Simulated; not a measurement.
# ScSi, r2SCAN: a self-consistent calculation at fixed positions

Program: an electronic-structure code (development build), plane waves with its own PAW datasets. The cell is a crystal's, with a point defect. It was generated, and needn't be a real material.

## Input

Lengths are in Å, energies in eV and positions fractional. Keys for the starting density, mixing and convergence are left out.

```yaml
crystal:
  lattice:
    - [1.807501, 3.113379, 0.020068]
    - [-1.801198, 3.10974, 0.009423]
    - [0.011256, 0.018004, 3.836417]
  atoms:
    - { symbol: Sc, position: [0.978069, 0.992558, 0.011596] }
    - { symbol: Si, position: [0.338114, 0.342172, 0.494056] }
kpoints:
  mp_grid: { grid: [6, 6, 5], shift: [0.0, 0.0, 0.0] }
magnetization:
  spin_polarized: false
scf:
  occupations: { method: fermi_dirac }
  lower_state_search: "off"
hamiltonian:
  pseudopotentials: { kind: paw }
  xc: r2scan
basis:
  ecutwfc: 500
```

## Result

- Free energy: -2780.1479 eV per cell, -1390.0740 eV per atom (its zero depends on the PAW datasets)
- Energy extrapolated to zero smearing: -2780.1211 eV per cell
- Valence electrons: 15
- k-points at the start of the run: 92
- Spin: not polarised

Electrons near each atom are the smooth valence density's integral over a sphere (radii in Å: Sc 1.40, Si 1.40). The spheres may overlap, only waves up to 11 Å⁻¹ are summed, and the values aren't ionic charges.

| Atom | Electrons |
|---|---|
| Sc 1 | 9.48 |
| Si 2 | 3.21 |

Long-wave Fourier components of the smooth valence density, as its integral over the cell times exp(-iG·r), in electrons:

| h k l | d, Å | Re | Im |
|---|---|---|---|
| 0 0 1 | 3.836 | 5.53 | -0.63 |
| 1 0 0 | 3.124 | 5.82 | -0.19 |
| 0 1 0 | 3.119 | 5.85 | -0.77 |
| 1 1 0 | 3.111 | 5.91 | 2.38 |
| 1 0 1 | 2.434 | 5.33 | 0.60 |
| 1 1 1 | 2.428 | 5.29 | 0.29 |
| 0 1 -1 | 2.421 | 5.30 | 0.82 |
| 0 1 1 | 2.420 | 5.30 | 0.11 |
| 1 0 -1 | 2.411 | 5.19 | 1.26 |
| 1 1 -1 | 2.405 | 5.06 | 1.03 |
| 0 0 2 | 1.918 | 3.55 | -0.56 |
| 1 -1 0 | 1.804 | 3.42 | 0.32 |
| 2 1 0 | 1.800 | 3.30 | 1.12 |
| 1 2 0 | 1.797 | 3.39 | 0.81 |

This state isn't known to be the ground state.
